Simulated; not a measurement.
# O4Hg2Cs4, PBE: a self-consistent calculation at fixed positions

Program: an electronic-structure code (development build), plane waves with its own PAW datasets. The cell is a slab in vacuum. It was generated, and needn't be a real material.

## Input

Lengths are in Å, energies in eV and positions fractional. Keys for the starting density, mixing and convergence are left out.

```yaml
crystal:
  lattice:
    - [4.146868, 0.0, 0.0]
    - [-2.473428, 7.259927, 0.0]
    - [0.0, 0.0, 22.93246255]
  atoms:
    - { symbol: O, position: [0.197092, 0.438487, 0.46304189] }
    - { symbol: O, position: [0.350699, 0.66534, 0.6456066] }
    - { symbol: O, position: [0.86109, 0.749036, 0.33164704] }
    - { symbol: O, position: [0.964396, 0.953717, 0.51680052] }
    - { symbol: Hg, position: [0.1313, 0.199778, 0.48706834] }
    - { symbol: Hg, position: [0.224172, 0.415232, 0.66835296] }
    - { symbol: Cs, position: [0.401008, 0.811981, 0.41932126] }
    - { symbol: Cs, position: [0.5576, 0.010983, 0.60896935] }
    - { symbol: Cs, position: [0.695174, 0.379237, 0.36768546] }
    - { symbol: Cs, position: [0.814122, 0.58123, 0.55038473] }
kpoints:
  mp_grid: { grid: [5, 3, 1], shift: [0.0, 0.0, 0.0] }
magnetization:
  spin_polarized: false
scf:
  occupations: { method: fermi_dirac }
hamiltonian:
  pseudopotentials: { kind: paw }
  xc: pbe
basis:
  ecutwfc: 420
```

## Result

- Free energy: -52575.1580 eV per cell, -5257.5158 eV per atom (its zero depends on the PAW datasets)
- Energy extrapolated to zero smearing: -52574.9863 eV per cell
- Valence electrons: 100
- k-points at the start of the run: 8
- Spin: not polarised

Electrons near each atom are the smooth valence density's integral over a sphere (radii in Å: O 0.95, Hg 1.40, Cs 1.40). The spheres may overlap, only waves up to 11 Å⁻¹ are summed, and the values aren't ionic charges.

| Atom | Electrons |
|---|---|
| O 1 | 5.68 |
| O 2 | 5.59 |
| O 3 | 5.33 |
| O 4 | 5.62 |
| Hg 5 | 19.18 |
| Hg 6 | 18.76 |
| Cs 7 | 6.71 |
| Cs 8 | 6.71 |
| Cs 9 | 6.70 |
| Cs 10 | 6.73 |

Long-wave Fourier components of the smooth valence density, as its integral over the cell times exp(-iG·r), in electrons:

| h k l | d, Å | Re | Im |
|---|---|---|---|
| 0 0 1 | 22.933 | -76.6 | 11.9 |
| 0 0 2 | 11.466 | 27.3 | -10.4 |
| 0 0 3 | 7.644 | 6.35 | -3.73 |
| 0 1 0 | 7.260 | -14.4 | -11.0 |
| 0 1 1 | 6.921 | 11.1 | 1.11 |
| 0 1 -1 | 6.921 | -0.95 | 20.2 |
| 0 1 2 | 6.134 | 9.94 | -3.02 |
| 0 1 -2 | 6.134 | 16.1 | -17.7 |
| 0 0 4 | 5.733 | -3.58 | 16.9 |
| 0 1 3 | 5.264 | -28.2 | 16.3 |
| 0 1 -3 | 5.264 | -14.0 | 7.14 |
| 0 0 5 | 4.587 | -20.1 | -17.6 |
| 0 1 4 | 4.499 | 26.0 | -27.6 |
| 0 1 -4 | 4.499 | -2.29 | -0.96 |

This state isn't known to be the ground state.
